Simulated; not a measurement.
# HgSc, RPBE with spin-orbit coupling: a self-consistent calculation at fixed positions

Program: an electronic-structure code (development build), plane waves with its own PAW datasets. The cell is a known structure type with other elements put in, then strained and with its atoms displaced. It was generated, and needn't be a real material.

## Input

Lengths are in Å, energies in eV and positions fractional. Keys for the starting density, mixing and convergence are left out.

```yaml
crystal:
  lattice:
    - [-0.009039, 2.910125, 2.865745]
    - [2.860699, 4.5e-05, 2.856662]
    - [2.855087, 2.895429, 0.005657]
  atoms:
    - { symbol: Hg, position: [0.500352, 0.507383, 0.481298] }
    - { symbol: Sc, position: [0.986427, 0.006932, 0.980708] }
kpoints:
  mp_grid: { grid: [5, 5, 5], shift: [0.5, 0.5, 0.0] }
magnetization:
  noncollinear: true
  spin_orbit: true
scf:
  occupations: { method: fermi_dirac }
hamiltonian:
  pseudopotentials: { kind: paw_fr }
  xc: rpbe
basis:
  ecutwfc: 420
```

## Result

- Free energy: -16009.1965 eV per cell, -8004.5983 eV per atom (its zero depends on the PAW datasets)
- Energy extrapolated to zero smearing: -16009.1592 eV per cell
- Valence electrons: 31
- k-points at the start of the run: 63
- Spin: spinor wavefunctions, with every site's spin moment under 0.01 μB

Electrons near each atom are the smooth valence density's integral over a sphere (radii in Å: Hg 1.40, Sc 1.40). The spheres may overlap, only waves up to 11 Å⁻¹ are summed, and the values aren't ionic charges.

| Atom | Electrons |
|---|---|
| Hg 1 | 18.78 |
| Sc 2 | 9.44 |

Long-wave Fourier components of the smooth valence density, as its integral over the cell times exp(-iG·r), in electrons:

| h k l | d, Å | Re | Im |
|---|---|---|---|
| 1 0 0 | 3.332 | -6.75 | 0.62 |
| 1 1 1 | 3.318 | -6.77 | 0.18 |
| 0 1 0 | 3.318 | -6.71 | 0.33 |
| 0 0 1 | 3.309 | -6.66 | -0.76 |
| 1 0 1 | 2.903 | 17.9 | 2.63 |
| 0 1 1 | 2.862 | 17.9 | 1.31 |
| 1 1 0 | 2.858 | 17.9 | -0.33 |
| 1 -1 0 | 2.043 | 12.2 | 0.90 |
| 2 1 1 | 2.042 | 12.1 | 1.57 |
| 1 1 2 | 2.033 | 11.8 | 2.65 |
| 0 1 -1 | 2.031 | 11.9 | -1.98 |
| 1 0 -1 | 2.024 | 12.0 | -1.09 |
| 1 2 1 | 2.021 | 12.0 | 0.67 |
| 2 0 1 | 1.751 | -2.80 | 0.28 |

This state isn't known to be the ground state.
